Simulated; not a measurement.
# I2Se4F10, r2SCAN: a self-consistent calculation at fixed positions

Program: an electronic-structure code (development build), plane waves with its own PAW datasets. The cell is a known structure type with other elements put in, then strained and with its atoms displaced. It was generated, and needn't be a real material.

## Input

Lengths are in Å, energies in eV and positions fractional. Keys for the starting density, mixing and convergence are left out.

```yaml
crystal:
  lattice:
    - [4.127727, 6.187234, -0.04942]
    - [4.30474, -6.312717, -0.008152]
    - [3.141393, -0.027062, -5.678351]
  atoms:
    - { symbol: I, position: [0.589487, 0.416298, 0.76145] }
    - { symbol: I, position: [0.409842, 0.585308, 0.252985] }
    - { symbol: Se, position: [0.303466, 0.023492, 0.347803] }
    - { symbol: Se, position: [0.987422, 0.706528, 0.103441] }
    - { symbol: Se, position: [0.719212, 0.01601, 0.607166] }
    - { symbol: Se, position: [0.979933, 0.25834, 0.894722] }
    - { symbol: F, position: [0.486209, 0.915656, 0.278203] }
    - { symbol: F, position: [0.091953, 0.548985, 0.202191] }
    - { symbol: F, position: [0.518309, 0.08137, 0.733413] }
    - { symbol: F, position: [0.912072, 0.46414, 0.801359] }
    - { symbol: F, position: [0.397765, 0.263703, 0.168172] }
    - { symbol: F, position: [0.731443, 0.614176, 0.30572] }
    - { symbol: F, position: [0.603665, 0.702556, 0.811464] }
    - { symbol: F, position: [0.292785, 0.435703, 0.644871] }
    - { symbol: F, position: [0.060134, 0.893881, 0.255125] }
    - { symbol: F, position: [0.911362, 0.089803, 0.732564] }
kpoints:
  mp_grid: { grid: [3, 3, 3], shift: [0.0, 0.0, 0.0] }
magnetization:
  spin_polarized: false
scf:
  occupations: { method: fermi_dirac }
  lower_state_search: "off"
hamiltonian:
  pseudopotentials: { kind: paw }
  xc: r2scan
basis:
  ecutwfc: 500
```

## Result

- Free energy: -45038.5633 eV per cell, -2814.9102 eV per atom (its zero depends on the PAW datasets)
- Energy extrapolated to zero smearing: -45038.4302 eV per cell
- Valence electrons: 168
- k-points at the start of the run: 14
- Spin: not polarised

Electrons near each atom are the smooth valence density's integral over a sphere (radii in Å: I 1.40, Se 1.40, F 0.96). The spheres may overlap, only waves up to 11 Å⁻¹ are summed, and the values aren't ionic charges.

| Atom | Electrons |
|---|---|
| I 1 | 15.07 |
| I 2 | 15.05 |
| Se 3 | 16.06 |
| Se 4 | 15.96 |
| Se 5 | 15.41 |
| Se 6 | 15.29 |
| F 7 | 6.69 |
| F 8 | 6.75 |
| F 9 | 6.70 |
| F 10 | 6.71 |
| F 11 | 6.89 |
| F 12 | 6.78 |
| F 13 | 6.66 |
| F 14 | 6.66 |
| F 15 | 6.72 |
| F 16 | 6.79 |

Long-wave Fourier components of the smooth valence density, as its integral over the cell times exp(-iG·r), in electrons:

| h k l | d, Å | Re | Im |
|---|---|---|---|
| 0 1 0 | 6.415 | -5.95 | -1.33 |
| 1 0 0 | 6.256 | -7.46 | 4.74 |
| 1 -1 0 | 6.248 | 1.75 | -0.26 |
| 0 0 1 | 5.657 | 4.57 | -3.15 |
| 0 1 1 | 5.575 | 17.2 | -1.38 |
| 1 0 1 | 5.503 | -17.2 | 1.47 |
| 1 -1 1 | 4.208 | -29.0 | -7.15 |
| 1 -1 -1 | 4.179 | 25.8 | -5.79 |
| 1 1 1 | 4.146 | 1.95 | 4.76 |
| 1 1 0 | 3.674 | -1.83 | 2.85 |
| 1 -2 0 | 3.669 | -28.1 | -1.22 |
| 2 -1 0 | 3.580 | -24.5 | 0.70 |
| 0 1 -1 | 3.559 | -56.4 | 2.32 |
| 1 0 -1 | 3.523 | 60.3 | 0.30 |

This state isn't known to be the ground state.
